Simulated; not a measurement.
# Tb2Cu6, r2SCAN: a self-consistent calculation at fixed positions

Program: an electronic-structure code (development build), plane waves with its own PAW datasets. The cell is a known structure type with other elements put in, at an estimated volume. It was generated, and needn't be a real material.

## Input

Lengths are in Å, energies in eV and positions fractional. Keys for the starting density, mixing and convergence are left out.

```yaml
crystal:
  lattice:
    - [3.972314, 0.0, 0.0]
    - [0.0, 3.972314, 0.0]
    - [0.0, 0.0, 7.944628]
  atoms:
    - { symbol: Tb, position: [0.0, 0.0, 0.0], spin: 6.0 }
    - { symbol: Tb, position: [0.0, 0.0, 0.5], spin: 6.0 }
    - { symbol: Cu, position: [0.0, 0.5, 0.25], spin: 1.0 }
    - { symbol: Cu, position: [0.0, 0.5, 0.75], spin: 1.0 }
    - { symbol: Cu, position: [0.5, 0.0, 0.25], spin: 1.0 }
    - { symbol: Cu, position: [0.5, 0.0, 0.75], spin: 1.0 }
    - { symbol: Cu, position: [0.5, 0.5, 0.0], spin: 1.0 }
    - { symbol: Cu, position: [0.5, 0.5, 0.5], spin: 1.0 }
kpoints:
  mp_grid: { grid: [5, 5, 3], shift: [0.5, 0.5, 0.5] }
magnetization:
  spin_polarized: true
scf:
  occupations: { method: fermi_dirac, width: 0.026 }
hamiltonian:
  pseudopotentials: { kind: paw }
  xc: r2scan
basis:
  ecutwfc: 500
```

## Result

- Free energy: -59699.9339 eV per cell, -7462.4917 eV per atom (its zero depends on the PAW datasets)
- Energy extrapolated to zero smearing: -59699.9278 eV per cell
- Valence electrons: 152
- k-points at the start of the run: 38 (the crystal's symmetry wasn't imposed)
- Spin: collinear
- Total spin moment of the cell: about 12.8 μB

Electrons near each atom are the smooth valence density's integral over a sphere (radii in Å: Tb 1.40, Cu 1.40). The spheres may overlap, only waves up to 11 Å⁻¹ are summed, and the values aren't ionic charges. The spin moments are the program's own, from other spheres that don't overlap.

| Atom | Electrons | Spin moment, μB |
|---|---|---|
| Tb 1 | 16.88 | 6.07 |
| Tb 2 | 16.88 | 6.07 |
| Cu 3 | 18.51 | 0.04 |
| Cu 4 | 18.51 | 0.04 |
| Cu 5 | 18.51 | 0.04 |
| Cu 6 | 18.51 | 0.04 |
| Cu 7 | 18.51 | 0.03 |
| Cu 8 | 18.51 | 0.03 |

Long-wave Fourier components of the smooth valence density, as its integral over the cell times exp(-iG·r), in electrons:

| h k l | d, Å | Re | Im |
|---|---|---|---|
| 0 0 2 | 3.972 | -4.78 | 0.00 |
| 0 1 0 | 3.972 | -4.78 | 0.00 |
| 1 0 0 | 3.972 | -4.80 | 0.00 |
| 0 1 2 | 2.809 | -6.48 | 0.00 |
| 0 1 -2 | 2.809 | -6.48 | 0.00 |
| 1 0 2 | 2.809 | -6.47 | 0.00 |
| 1 0 -2 | 2.809 | -6.47 | 0.00 |
| 1 1 0 | 2.809 | -6.48 | 0.00 |
| 1 -1 0 | 2.809 | -6.48 | 0.00 |
| 1 1 2 | 2.293 | 93.1 | 0.00 |
| 1 1 -2 | 2.293 | 93.1 | 0.00 |
| 1 -1 2 | 2.293 | 93.1 | 0.00 |
| 1 -1 -2 | 2.293 | 93.1 | 0.00 |
| 0 0 4 | 1.986 | 82.9 | 0.00 |

This state isn't known to be the ground state. An open f shell has many self-consistent states, and a run often ends in a higher one.
